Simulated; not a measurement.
# C4, B3LYP: a self-consistent calculation at fixed positions

Program: an electronic-structure code (development build), plane waves with its own PAW datasets. The cell is strained, with displaced atoms. It was generated, and needn't be a real material.

## Input

Lengths are in Å, energies in eV and positions fractional. Keys for the starting density, mixing and convergence are left out.

```yaml
crystal:
  lattice:
    - [1.238576, 2.142702, 0.002246]
    - [-1.245064, 2.146448, 0.007125]
    - [-0.013411, 0.014872, 6.843785]
  atoms:
    - { symbol: C, position: [0.990542, 0.987645, 0.00375] }
    - { symbol: C, position: [0.967524, 0.003068, 0.494223] }
    - { symbol: C, position: [0.331006, 0.318066, 0.001904] }
    - { symbol: C, position: [0.705776, 0.653696, 0.502693] }
kpoints:
  mp_grid: { grid: [5, 5, 2], shift: [0, 0, 0] }
magnetization:
  spin_polarized: false
scf:
  occupations: { method: fermi_dirac, width: 0.0356 }
hamiltonian:
  pseudopotentials: { kind: paw }
  xc: b3lyp
basis:
  ecutwfc: 420
```

## Result

The hybrid ran on the mesh above. Its free energy and density were then corrected to a 8×8×3 mesh, by adding the change that a BLYP run showed between the two meshes.

- Free energy: -1007.8147 eV per cell, -251.9537 eV per atom (its zero depends on the PAW datasets)
- Valence electrons: 16
- k-points at the start of the run: 26
- Spin: not polarised

Electrons near each atom are the smooth valence density's integral over a sphere (radii in Å: C 1.06). The spheres may overlap, only waves up to 11 Å⁻¹ are summed, and the values aren't ionic charges.

| Atom | Electrons |
|---|---|
| C 1 | 4.75 |
| C 2 | 4.79 |
| C 3 | 4.76 |
| C 4 | 4.79 |

Long-wave Fourier components of the smooth valence density, as its integral over the cell times exp(-iG·r), in electrons:

| h k l | d, Å | Re | Im |
|---|---|---|---|
| 0 0 1 | 6.844 | 0.00 | -0.20 |
| 0 0 2 | 3.422 | 10.4 | -0.08 |
| 0 0 3 | 2.281 | 0.00 | -0.27 |
| 0 1 0 | 2.152 | 1.53 | -0.02 |
| 1 0 0 | 2.147 | 1.80 | 0.52 |
| 1 1 0 | 2.145 | 1.09 | 0.54 |
| 0 1 1 | 2.056 | 0.17 | -2.34 |
| 0 1 -1 | 2.050 | 0.23 | -2.17 |
| 1 1 1 | 2.049 | 0.12 | 1.98 |
| 1 0 -1 | 2.049 | -0.24 | -2.62 |
| 1 0 1 | 2.047 | -0.29 | -2.75 |
| 1 1 -1 | 2.044 | 0.04 | 2.12 |
| 0 1 2 | 1.826 | 1.07 | 0.03 |
| 1 1 2 | 1.821 | 0.76 | 0.43 |

This state isn't known to be the ground state.
